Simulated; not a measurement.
# Y2Cl6, r2SCAN: a self-consistent calculation at fixed positions

Program: an electronic-structure code (development build), plane waves with its own PAW datasets. The cell is a known structure type with other elements put in, then strained and with its atoms displaced. It was generated, and needn't be a real material.

## Input

Lengths are in Å, energies in eV and positions fractional. Keys for the starting density, mixing and convergence are left out.

```yaml
crystal:
  lattice:
    - [6.217211, -0.059669, 0.009647]
    - [-3.160281, 5.640639, 0.030812]
    - [0.04342, -3.702272, 5.924162]
  atoms:
    - { symbol: "Y", position: [0.365727, 0.707079, 0.022438] }
    - { symbol: "Y", position: [0.653735, 0.322968, 0.010896] }
    - { symbol: Cl, position: [0.738322, 0.137576, 0.227391] }
    - { symbol: Cl, position: [0.079421, 0.821458, 0.236653] }
    - { symbol: Cl, position: [0.435795, 0.507374, 0.236165] }
    - { symbol: Cl, position: [0.250272, 0.856157, 0.773398] }
    - { symbol: Cl, position: [0.897605, 0.151946, 0.750873] }
    - { symbol: Cl, position: [0.574573, 0.508067, 0.805955] }
kpoints:
  mp_grid: { grid: [4, 4, 3], shift: [0.0, 0.5, 0.5] }
magnetization:
  spin_polarized: false
scf:
  occupations: { method: fermi_dirac }
  lower_state_search: "off"
hamiltonian:
  pseudopotentials: { kind: paw }
  xc: r2scan
basis:
  ecutwfc: 500
```

## Result

- Free energy: -14239.0274 eV per cell, -1779.8784 eV per atom (its zero depends on the PAW datasets)
- Energy extrapolated to zero smearing: -14239.0274 eV per cell
- Valence electrons: 64
- k-points at the start of the run: 24
- Spin: not polarised

Electrons near each atom are the smooth valence density's integral over a sphere (radii in Å: Y 1.40, Cl 1.28). The spheres may overlap, only waves up to 11 Å⁻¹ are summed, and the values aren't ionic charges.

| Atom | Electrons |
|---|---|
| Y 1 | 9.23 |
| Y 2 | 9.16 |
| Cl 3 | 6.42 |
| Cl 4 | 6.33 |
| Cl 5 | 6.39 |
| Cl 6 | 6.32 |
| Cl 7 | 6.27 |
| Cl 8 | 6.43 |

Long-wave Fourier components of the smooth valence density, as its integral over the cell times exp(-iG·r), in electrons:

| h k l | d, Å | Re | Im |
|---|---|---|---|
| 0 0 1 | 5.947 | 21.9 | -2.02 |
| 0 1 -1 | 5.332 | -8.65 | -0.53 |
| 1 -1 0 | 5.245 | -7.47 | -0.23 |
| 1 0 0 | 5.177 | -11.0 | 1.59 |
| 0 1 0 | 4.777 | -3.84 | 1.64 |
| 1 -1 1 | 4.663 | -6.43 | -0.51 |
| 1 0 -1 | 4.598 | -10.9 | -0.40 |
| 0 1 -2 | 3.470 | -5.87 | 0.93 |
| 1 -1 -1 | 3.466 | -5.84 | -1.70 |
| 1 0 1 | 3.453 | -8.81 | 1.99 |
| 1 -2 1 | 3.232 | -0.40 | 0.84 |
| 1 1 -1 | 3.178 | 1.82 | -1.27 |
| 2 -1 0 | 3.108 | -2.50 | -0.72 |
| 0 1 1 | 3.029 | -3.31 | 1.70 |

This state isn't known to be the ground state.
